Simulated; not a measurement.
# BaMoP2O8, a composed functional: a self-consistent calculation at fixed positions

Program: an electronic-structure code (development build), plane waves with its own PAW datasets. The cell is strained, with displaced atoms. It was generated, and needn't be a real material.

## Input

Lengths are in Å, energies in eV and positions fractional. Keys for the starting density, mixing and convergence are left out.

```yaml
crystal:
  lattice:
    - [4.177833, 2.656817, 0.009544]
    - [4.211591, -2.709356, 0.164975]
    - [0.499641, 0.225306, -7.781]
  atoms:
    - { symbol: Ba, position: [0.001829, 0.977704, 0.999933] }
    - { symbol: Mo, position: [0.974986, 0.994167, 0.476509] }
    - { symbol: P, position: [0.614827, 0.653305, 0.711311] }
    - { symbol: P, position: [0.374412, 0.372597, 0.28463] }
    - { symbol: O, position: [0.256464, 0.793348, 0.681575] }
    - { symbol: O, position: [0.256026, 0.725743, 0.330833] }
    - { symbol: O, position: [0.711324, 0.231162, 0.332838] }
    - { symbol: O, position: [0.762889, 0.294848, 0.67194] }
    - { symbol: O, position: [0.75256, 0.788405, 0.55525] }
    - { symbol: O, position: [0.236422, 0.254316, 0.425806] }
    - { symbol: O, position: [0.682836, 0.697528, 0.87507] }
    - { symbol: O, position: [0.330752, 0.325082, 0.111132] }
kpoints:
  mp_grid: { grid: [4, 4, 3], shift: [0.5, 0.0, 0.5] }
magnetization:
  spin_polarized: false
scf:
  occupations: { method: fermi_dirac }
  lower_state_search: "off"
hamiltonian:
  pseudopotentials: { kind: paw }
  xc:
    exchange: { pbe: { weight: 1.0, kappa: 1.158, mu: 0.1365 } }
    correlation: pbe
basis:
  ecutwfc: 420
```

## Result

- Free energy: -16745.3909 eV per cell, -1395.4492 eV per atom (its zero depends on the PAW datasets)
- Energy extrapolated to zero smearing: -16745.2615 eV per cell
- Valence electrons: 82
- k-points at the start of the run: 24
- Spin: not polarised

Electrons near each atom are the smooth valence density's integral over a sphere (radii in Å: Ba 1.40, Mo 1.40, P 1.39, O 0.95). The spheres may overlap, only waves up to 11 Å⁻¹ are summed, and the values aren't ionic charges.

| Atom | Electrons |
|---|---|
| Ba 1 | 7.30 |
| Mo 2 | 13.73 |
| P 3 | 9.20 |
| P 4 | 9.92 |
| O 5 | 5.79 |
| O 6 | 5.92 |
| O 7 | 5.99 |
| O 8 | 5.80 |
| O 9 | 5.87 |
| O 10 | 5.91 |
| O 11 | 6.03 |
| O 12 | 5.97 |

Long-wave Fourier components of the smooth valence density, as its integral over the cell times exp(-iG·r), in electrons:

| h k l | d, Å | Re | Im |
|---|---|---|---|
| 0 0 1 | 7.780 | -19.1 | -1.72 |
| 0 1 0 | 4.548 | 9.21 | 1.53 |
| 1 0 0 | 4.483 | 6.25 | 1.35 |
| 1 1 0 | 4.191 | 17.5 | 3.40 |
| 1 0 1 | 4.011 | -20.1 | -2.29 |
| 0 1 -1 | 3.970 | 6.78 | 0.66 |
| 0 0 2 | 3.890 | 6.06 | 4.19 |
| 0 1 1 | 3.883 | -21.4 | 0.33 |
| 1 0 -1 | 3.769 | 6.32 | -1.96 |
| 1 1 1 | 3.760 | 5.62 | -2.52 |
| 1 1 -1 | 3.624 | -22.4 | 0.64 |
| 1 0 2 | 3.049 | 12.5 | 3.59 |
| 0 1 -2 | 2.994 | 13.9 | -1.80 |
| 0 1 2 | 2.920 | 10.9 | 2.05 |

This state isn't known to be the ground state.
